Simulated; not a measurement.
# CsAg2Si2, ωPBEh with spin-orbit coupling: a self-consistent calculation at fixed positions

Program: an electronic-structure code (development build), plane waves with its own PAW datasets. The cell is a known structure type with other elements put in, then strained and with its atoms displaced. It was generated, and needn't be a real material.

## Input

Lengths are in Å, energies in eV and positions fractional. Keys for the starting density, mixing and convergence are left out.

```yaml
crystal:
  lattice:
    - [0.048843, 4.563256, -0.076412]
    - [4.384696, 0.048843, -0.009419]
    - [2.228646, 2.402399, -5.703537]
  atoms:
    - { symbol: Cs, position: [0.978732, 0.924857, 0.069578] }
    - { symbol: Ag, position: [0.830996, 0.261008, 0.457259] }
    - { symbol: Ag, position: [0.255562, 0.715503, 0.550527] }
    - { symbol: Si, position: [0.391278, 0.381248, 0.239512] }
    - { symbol: Si, position: [0.658107, 0.715042, 0.703308] }
kpoints:
  mp_grid: { grid: [3, 3, 2], shift: [0, 0, 0] }
magnetization:
  noncollinear: true
  spin_orbit: true
scf:
  occupations: { method: gaussian, width: 0.0113 }
hamiltonian:
  pseudopotentials: { kind: paw_fr }
  xc: wpbeh
basis:
  ecutwfc: 420
```

## Result

The hybrid ran on the mesh above. Its free energy and density were then corrected to a 4×5×3 mesh, by adding the change that a PBE run showed between the two meshes.

- Free energy: -22120.6043 eV per cell, -4424.1209 eV per atom (its zero depends on the PAW datasets)
- Valence electrons: 55
- k-points at the start of the run: 10
- Spin: spinor wavefunctions, with every site's spin moment under 0.01 μB

Electrons near each atom are the smooth valence density's integral over a sphere (radii in Å: Cs 1.40, Ag 1.40, Si 1.40). The spheres may overlap, only waves up to 11 Å⁻¹ are summed, and the values aren't ionic charges.

| Atom | Electrons |
|---|---|
| Cs 1 | 6.78 |
| Ag 2 | 18.33 |
| Ag 3 | 18.21 |
| Si 4 | 3.14 |
| Si 5 | 3.31 |

Long-wave Fourier components of the smooth valence density, as its integral over the cell times exp(-iG·r), in electrons:

| h k l | d, Å | Re | Im |
|---|---|---|---|
| 0 0 1 | 5.658 | -26.9 | -2.02 |
| 1 0 1 | 4.280 | 3.68 | -2.07 |
| 1 0 0 | 4.181 | 9.07 | -0.84 |
| 0 1 1 | 4.093 | -2.89 | 0.35 |
| 0 1 0 | 4.083 | -1.90 | 2.44 |
| 1 1 1 | 3.195 | -20.0 | 5.67 |
| 1 -1 0 | 3.127 | -19.0 | 8.09 |
| 1 0 2 | 2.956 | -4.42 | 1.11 |
| 0 1 2 | 2.865 | 14.1 | -0.68 |
| 1 0 -1 | 2.860 | -8.34 | 4.05 |
| 0 1 -1 | 2.854 | 13.2 | 2.28 |
| 0 0 2 | 2.829 | 20.2 | -3.54 |
| 1 1 2 | 2.814 | 25.4 | -6.47 |
| 1 -1 1 | 2.761 | 22.9 | -10.3 |

This state isn't known to be the ground state.
